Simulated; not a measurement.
# Ag2Rh2Lu2, r2SCAN: a self-consistent calculation at fixed positions

Program: an electronic-structure code (development build), plane waves with its own PAW datasets. The cell is a known structure type with other elements put in, at an estimated volume. It was generated, and needn't be a real material.

## Input

Lengths are in Å, energies in eV and positions fractional. Keys for the starting density, mixing and convergence are left out.

```yaml
crystal:
  lattice:
    - [2.12988095, 3.68905653, 0.0]
    - [-2.12988095, 3.68905653, 0.0]
    - [0.0, 0.0, 7.26119071]
  atoms:
    - { symbol: Ag, position: [0.3333, 0.3334, 0.75] }
    - { symbol: Ag, position: [0.6666, 0.6667, 0.25] }
    - { symbol: Rh, position: [0.3333, 0.3334, 0.25] }
    - { symbol: Rh, position: [0.6666, 0.6667, 0.75] }
    - { symbol: Lu, position: [0.0, 0.0, 0.0] }
    - { symbol: Lu, position: [0.0, 0.0, 0.5] }
kpoints:
  mp_grid: { grid: [5, 5, 3], shift: [0.0, 0.0, 0.0] }
magnetization:
  spin_polarized: false
scf:
  occupations: { method: fermi_dirac }
  lower_state_search: "off"
hamiltonian:
  pseudopotentials: { kind: paw }
  xc: r2scan
basis:
  ecutwfc: 500
```

## Result

- Free energy: -57527.2355 eV per cell, -9587.8726 eV per atom (its zero depends on the PAW datasets)
- Energy extrapolated to zero smearing: -57527.1835 eV per cell
- Valence electrons: 122
- k-points at the start of the run: 18
- Spin: not polarised

Electrons near each atom are the smooth valence density's integral over a sphere (radii in Å: Ag 1.40, Rh 1.40, Lu 1.40). The spheres may overlap, only waves up to 11 Å⁻¹ are summed, and the values aren't ionic charges.

| Atom | Electrons |
|---|---|
| Ag 1 | 18.51 |
| Ag 2 | 18.51 |
| Rh 3 | 16.51 |
| Rh 4 | 16.51 |
| Lu 5 | 22.82 |
| Lu 6 | 22.82 |

Long-wave Fourier components of the smooth valence density, as its integral over the cell times exp(-iG·r), in electrons:

| h k l | d, Å | Re | Im |
|---|---|---|---|
| 0 1 0 | 3.689 | 11.3 | 0.01 |
| 1 0 0 | 3.689 | 11.3 | -0.01 |
| 1 1 0 | 3.689 | 11.3 | 0.00 |
| 0 0 2 | 3.631 | -15.4 | 0.00 |
| 0 1 1 | 3.289 | 3.20 | 0.00 |
| 0 1 -1 | 3.289 | -3.20 | 0.00 |
| 1 0 1 | 3.289 | 3.20 | 0.00 |
| 1 0 -1 | 3.289 | -3.20 | 0.00 |
| 1 1 1 | 3.289 | -3.20 | 0.00 |
| 1 1 -1 | 3.289 | 3.20 | 0.00 |
| 0 1 2 | 2.588 | 51.7 | -0.01 |
| 0 1 -2 | 2.588 | 51.7 | -0.01 |
| 1 0 2 | 2.588 | 51.7 | 0.01 |
| 1 0 -2 | 2.588 | 51.7 | 0.01 |

This state isn't known to be the ground state.
